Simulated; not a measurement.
# SbMn2Na3O6, r2SCAN: a self-consistent calculation at fixed positions

Program: an electronic-structure code (development build), plane waves with its own PAW datasets. The cell is a slab in vacuum. It was generated, and needn't be a real material.

## Input

Lengths are in Å, energies in eV and positions fractional. Keys for the starting density, mixing and convergence are left out.

```yaml
crystal:
  lattice:
    - [5.522954, 0.0, 0.0]
    - [-2.792388, 4.852499, 0.0]
    - [0.0, 0.0, 14.871068]
  atoms:
    - { symbol: Sb, position: [0.245563, 0.306293, 0.321474] }
    - { symbol: Mn, position: [0.932464, 0.651271, 0.323541] }
    - { symbol: Mn, position: [0.593999, 0.977198, 0.322071] }
    - { symbol: Na, position: [0.607924, 0.632322, 0.143126] }
    - { symbol: Na, position: [0.962948, 0.320167, 0.142053] }
    - { symbol: Na, position: [0.287666, 0.977429, 0.143699] }
    - { symbol: O, position: [0.66641, 0.988074, 0.03964] }
    - { symbol: O, position: [0.252495, 0.617127, 0.251953] }
    - { symbol: O, position: [0.573092, 0.290952, 0.243738] }
    - { symbol: O, position: [0.971183, 0.66832, 0.041732] }
    - { symbol: O, position: [0.963756, 0.997832, 0.253473] }
    - { symbol: O, position: [0.271873, 0.281797, 0.030787] }
kpoints:
  mp_grid: { grid: [4, 4, 1], shift: [0.0, 0.0, 0.0] }
magnetization:
  spin_polarized: false
scf:
  occupations: { method: fermi_dirac }
  lower_state_search: "off"
hamiltonian:
  pseudopotentials: { kind: paw }
  xc: r2scan
basis:
  ecutwfc: 500
```

## Result

- Free energy: -22164.6712 eV per cell, -1847.0559 eV per atom (its zero depends on the PAW datasets)
- Energy extrapolated to zero smearing: -22164.2407 eV per cell
- Valence electrons: 108
- k-points at the start of the run: 10
- Spin: not polarised

Electrons near each atom are the smooth valence density's integral over a sphere (radii in Å: Sb 1.40, Mn 1.40, Na 1.40, O 0.95). The spheres may overlap, only waves up to 11 Å⁻¹ are summed, and the values aren't ionic charges.

| Atom | Electrons |
|---|---|
| Sb 1 | 13.33 |
| Mn 2 | 14.04 |
| Mn 3 | 14.02 |
| Na 4 | 8.36 |
| Na 5 | 8.43 |
| Na 6 | 8.45 |
| O 7 | 5.22 |
| O 8 | 5.68 |
| O 9 | 5.61 |
| O 10 | 5.24 |
| O 11 | 5.71 |
| O 12 | 5.20 |

Long-wave Fourier components of the smooth valence density, as its integral over the cell times exp(-iG·r), in electrons:

| h k l | d, Å | Re | Im |
|---|---|---|---|
| 0 0 1 | 14.871 | 14.8 | -81.9 |
| 0 0 2 | 7.436 | -32.6 | 0.35 |
| 0 0 3 | 4.957 | 27.9 | 3.58 |
| 0 1 0 | 4.853 | 1.98 | -0.78 |
| 1 -1 0 | 4.813 | 0.78 | 0.39 |
| 1 0 0 | 4.787 | 3.25 | -1.76 |
| 0 1 1 | 4.613 | 0.18 | -2.08 |
| 0 1 -1 | 4.613 | 0.78 | -0.33 |
| 1 -1 1 | 4.579 | 1.81 | 0.24 |
| 1 -1 -1 | 4.579 | 1.44 | -0.58 |
| 1 0 1 | 4.557 | -0.84 | -2.20 |
| 1 0 -1 | 4.557 | 2.17 | 1.31 |
| 0 1 2 | 4.064 | -0.67 | 1.29 |
| 0 1 -2 | 4.064 | 1.91 | -0.85 |

This state isn't known to be the ground state.
